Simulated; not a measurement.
# MnCo, PBE: a self-consistent calculation at fixed positions

Program: an electronic-structure code (development build), plane waves with its own PAW datasets. The cell is a known structure type with other elements put in, at an estimated volume. It was generated, and needn't be a real material.

## Input

Lengths are in Å, energies in eV and positions fractional. Keys for the starting density, mixing and convergence are left out.

```yaml
crystal:
  lattice:
    - [3.55298678, 1.77649339, 1.77649339]
    - [1.77649339, 3.55298678, 1.77649339]
    - [1.77649339, 1.77649339, 3.55298678]
  atoms:
    - { symbol: Mn, position: [0.0, 0.0, 0.0], spin: 4.22, spin_axis: [-0.65429, 0.16009, 0.7391] }
    - { symbol: Co, position: [0.5, 0.5, 0.5], spin: 2.82, spin_axis: [-0.31921, -0.33486, -0.88655] }
kpoints:
  mp_grid: { grid: [8, 8, 8], shift: [0.5, 0.5, 0.5] }
magnetization:
  noncollinear: true
  spin_orbit: false
scf:
  occupations: { method: fermi_dirac }
hamiltonian:
  pseudopotentials: { kind: paw }
  xc: pbe
basis:
  ecutwfc: 420
```

## Result

The moments were held by a constraint that the input above leaves out: spin_locking {"lock_directions": true}.

- Free energy: -9024.7834 eV per cell, -4512.3917 eV per atom (its zero depends on the PAW datasets)
- Energy extrapolated to zero smearing: -9024.7287 eV per cell
- Valence electrons: 32
- k-points at the start of the run: 60
- Spin: spinor wavefunctions
- Total spin moment of the cell: about (-0.8, -0.1, 0.0) μB

Electrons near each atom are the smooth valence density's integral over a sphere (radii in Å: Mn 1.40, Co 1.39). The spheres may overlap, only waves up to 11 Å⁻¹ are summed, and the values aren't ionic charges. The spin moments are the program's own, under a smooth weight round each atom that overlaps its neighbours', so an atom can show some of a neighbour's spin and they needn't add up to the total.

| Atom | Electrons | Spin moment (x, y, z), μB |
|---|---|---|
| Mn 1 | 15.04 | -0.54, 0.13, 0.60 |
| Co 2 | 17.04 | -0.24, -0.23, -0.61 |

Long-wave Fourier components of the smooth valence density, as its integral over the cell times exp(-iG·r), in electrons:

| h k l | d, Å | Re | Im |
|---|---|---|---|
| 1 1 1 | 4.103 | -2.15 | 0.00 |
| 0 0 1 | 2.143 | -2.14 | 0.00 |
| 0 1 0 | 2.143 | -2.14 | 0.00 |
| 1 0 0 | 2.143 | -2.14 | 0.00 |
| 0 1 1 | 2.051 | 17.3 | 0.00 |
| 1 0 1 | 2.051 | 17.3 | 0.00 |
| 1 1 0 | 2.051 | 17.3 | 0.00 |
| 2 2 2 | 2.051 | 17.4 | 0.00 |
| 1 1 2 | 1.776 | 15.0 | 0.00 |
| 1 2 1 | 1.776 | 15.0 | 0.00 |
| 2 1 1 | 1.776 | 15.0 | 0.00 |
| 2 1 2 | 1.630 | -1.95 | 0.00 |
| 1 2 2 | 1.630 | -1.95 | 0.00 |
| 2 2 1 | 1.630 | -1.95 | 0.00 |
